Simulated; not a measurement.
# Ag5Ir2LaS6, PBE: a self-consistent calculation at fixed positions

Program: an electronic-structure code (development build), plane waves with its own PAW datasets. The cell is a known structure type with other elements put in, then strained and with its atoms displaced. It was generated, and needn't be a real material.

## Input

Lengths are in Å, energies in eV and positions fractional. Keys for the starting density, mixing and convergence are left out.

```yaml
crystal:
  lattice:
    - [-0.010653, 3.950112, -0.011477]
    - [6.576824, -1.992574, 0.010782]
    - [0.880345, 0.027954, -11.21807]
  atoms:
    - { symbol: Ag, position: [0.014836, 0.046833, 0.750119] }
    - { symbol: Ag, position: [0.053929, 0.965183, 0.276819] }
    - { symbol: Ag, position: [0.958546, 0.00151, 0.996565] }
    - { symbol: Ir, position: [0.272025, 0.491877, 0.300599] }
    - { symbol: Ir, position: [0.785032, 0.491571, 0.692134] }
    - { symbol: La, position: [0.508367, 0.008181, 0.497976] }
    - { symbol: S, position: [0.142607, 0.328559, 0.899783] }
    - { symbol: S, position: [0.879315, 0.713833, 0.09796] }
    - { symbol: S, position: [0.133638, 0.200922, 0.582373] }
    - { symbol: S, position: [0.882332, 0.715024, 0.45583] }
    - { symbol: Ag, position: [0.344968, 0.694447, 0.937936] }
    - { symbol: Ag, position: [0.650347, 0.316247, 0.032294] }
    - { symbol: S, position: [0.407215, 0.795617, 0.738946] }
    - { symbol: S, position: [0.607265, 0.189932, 0.268785] }
kpoints:
  mp_grid: { grid: [5, 3, 2], shift: [0.5, 0.0, 0.0] }
magnetization:
  spin_polarized: false
scf:
  occupations: { method: fermi_dirac }
  lower_state_search: "off"
hamiltonian:
  pseudopotentials: { kind: paw }
  xc: pbe
basis:
  ecutwfc: 420
```

## Result

- Free energy: -73479.8991 eV per cell, -5248.5642 eV per atom (its zero depends on the PAW datasets)
- Energy extrapolated to zero smearing: -73479.6657 eV per cell
- Valence electrons: 176
- k-points at the start of the run: 16
- Spin: not polarised

Electrons near each atom are the smooth valence density's integral over a sphere (radii in Å: Ag 1.40, Ir 1.40, La 1.40, S 1.32). The spheres may overlap, only waves up to 11 Å⁻¹ are summed, and the values aren't ionic charges.

| Atom | Electrons |
|---|---|
| Ag 1 | 18.40 |
| Ag 2 | 18.19 |
| Ag 3 | 18.42 |
| Ir 4 | 15.32 |
| Ir 5 | 15.34 |
| La 6 | 8.44 |
| S 7 | 5.45 |
| S 8 | 5.42 |
| S 9 | 5.75 |
| S 10 | 5.24 |
| Ag 11 | 18.19 |
| Ag 12 | 18.07 |
| S 13 | 5.35 |
| S 14 | 5.37 |

Long-wave Fourier components of the smooth valence density, as its integral over the cell times exp(-iG·r), in electrons:

| h k l | d, Å | Re | Im |
|---|---|---|---|
| 0 0 1 | 11.219 | 27.1 | 4.88 |
| 0 1 0 | 6.552 | 16.3 | -2.23 |
| 0 1 1 | 5.859 | -0.47 | -0.74 |
| 0 0 2 | 5.609 | -2.70 | 9.45 |
| 0 1 -1 | 5.476 | 1.49 | 0.31 |
| 0 1 2 | 4.434 | -13.7 | 3.84 |
| 0 1 -2 | 4.107 | 13.2 | -2.56 |
| 1 -1 0 | 3.788 | 20.5 | -2.35 |
| 1 0 0 | 3.776 | 24.8 | -2.96 |
| 0 0 3 | 3.740 | 50.7 | 6.07 |
| 1 0 1 | 3.609 | -8.80 | 7.76 |
| 1 -1 -1 | 3.608 | 5.98 | 8.96 |
| 1 -1 1 | 3.571 | -3.43 | 2.73 |
| 1 0 -1 | 3.549 | 9.85 | -0.02 |

This state isn't known to be the ground state.
